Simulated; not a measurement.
# Ba2Fe2Br6, r2SCAN: a self-consistent calculation at fixed positions

Program: an electronic-structure code (development build), plane waves with its own PAW datasets. The cell is a known structure type with other elements put in, then strained and with its atoms displaced. It was generated, and needn't be a real material.

## Input

Lengths are in Å, energies in eV and positions fractional. Keys for the starting density, mixing and convergence are left out.

```yaml
crystal:
  lattice:
    - [7.227504, 0.063153, 0.076458]
    - [-3.55906, 6.025155, -0.074848]
    - [0.060191, -0.033288, 5.765675]
  atoms:
    - { symbol: Ba, position: [0.340268, 0.638349, 0.237612] }
    - { symbol: Ba, position: [0.657292, 0.348019, 0.743693] }
    - { symbol: Fe, position: [0.988362, 0.969103, 0.03588] }
    - { symbol: Fe, position: [0.997834, 0.049383, 0.534175] }
    - { symbol: Br, position: [0.158341, 0.314569, 0.745921] }
    - { symbol: Br, position: [0.661316, 0.829457, 0.803507] }
    - { symbol: Br, position: [0.142168, 0.815731, 0.770272] }
    - { symbol: Br, position: [0.84666, 0.681719, 0.246463] }
    - { symbol: Br, position: [0.31901, 0.16788, 0.264111] }
    - { symbol: Br, position: [0.850227, 0.195749, 0.222502] }
kpoints:
  mp_grid: { grid: [3, 3, 3], shift: [0.5, 0.5, 0.0] }
magnetization:
  spin_polarized: false
scf:
  occupations: { method: fermi_dirac }
  lower_state_search: "off"
hamiltonian:
  pseudopotentials: { kind: paw }
  xc: r2scan
total_charge: 1
basis:
  ecutwfc: 500
```

## Result

- Free energy: -37676.3753 eV per cell, -3767.6375 eV per atom (its zero depends on the PAW datasets)
- Energy extrapolated to zero smearing: -37676.2776 eV per cell
- Valence electrons: 93
- k-points at the start of the run: 14
- Spin: not polarised

Electrons near each atom are the smooth valence density's integral over a sphere (radii in Å: Ba 1.40, Fe 1.40, Br 1.40). The spheres may overlap, only waves up to 11 Å⁻¹ are summed, and the values aren't ionic charges.

| Atom | Electrons |
|---|---|
| Ba 1 | 7.26 |
| Ba 2 | 7.24 |
| Fe 3 | 15.97 |
| Fe 4 | 15.87 |
| Br 5 | 6.52 |
| Br 6 | 6.19 |
| Br 7 | 6.17 |
| Br 8 | 6.35 |
| Br 9 | 6.19 |
| Br 10 | 6.18 |

Long-wave Fourier components of the smooth valence density, as its integral over the cell times exp(-iG·r), in electrons:

| h k l | d, Å | Re | Im |
|---|---|---|---|
| 1 0 0 | 6.255 | 29.2 | 0.91 |
| 1 -1 0 | 6.157 | 29.8 | 2.85 |
| 0 1 0 | 6.056 | 24.3 | -2.15 |
| 0 0 1 | 5.764 | 3.23 | -0.39 |
| 1 0 1 | 4.265 | -1.98 | 1.75 |
| 1 -1 1 | 4.260 | 1.85 | -4.05 |
| 1 0 -1 | 4.213 | 1.92 | 2.71 |
| 0 1 -1 | 4.201 | -1.04 | 8.27 |
| 1 -1 -1 | 4.158 | -1.26 | -3.04 |
| 0 1 1 | 4.150 | 3.40 | 8.97 |
| 2 -1 0 | 3.613 | 25.5 | 1.47 |
| 1 1 0 | 3.552 | 24.9 | -0.50 |
| 1 -2 0 | 3.498 | 22.6 | 2.77 |
| 2 0 0 | 3.127 | 13.0 | 1.53 |

This state isn't known to be the ground state.
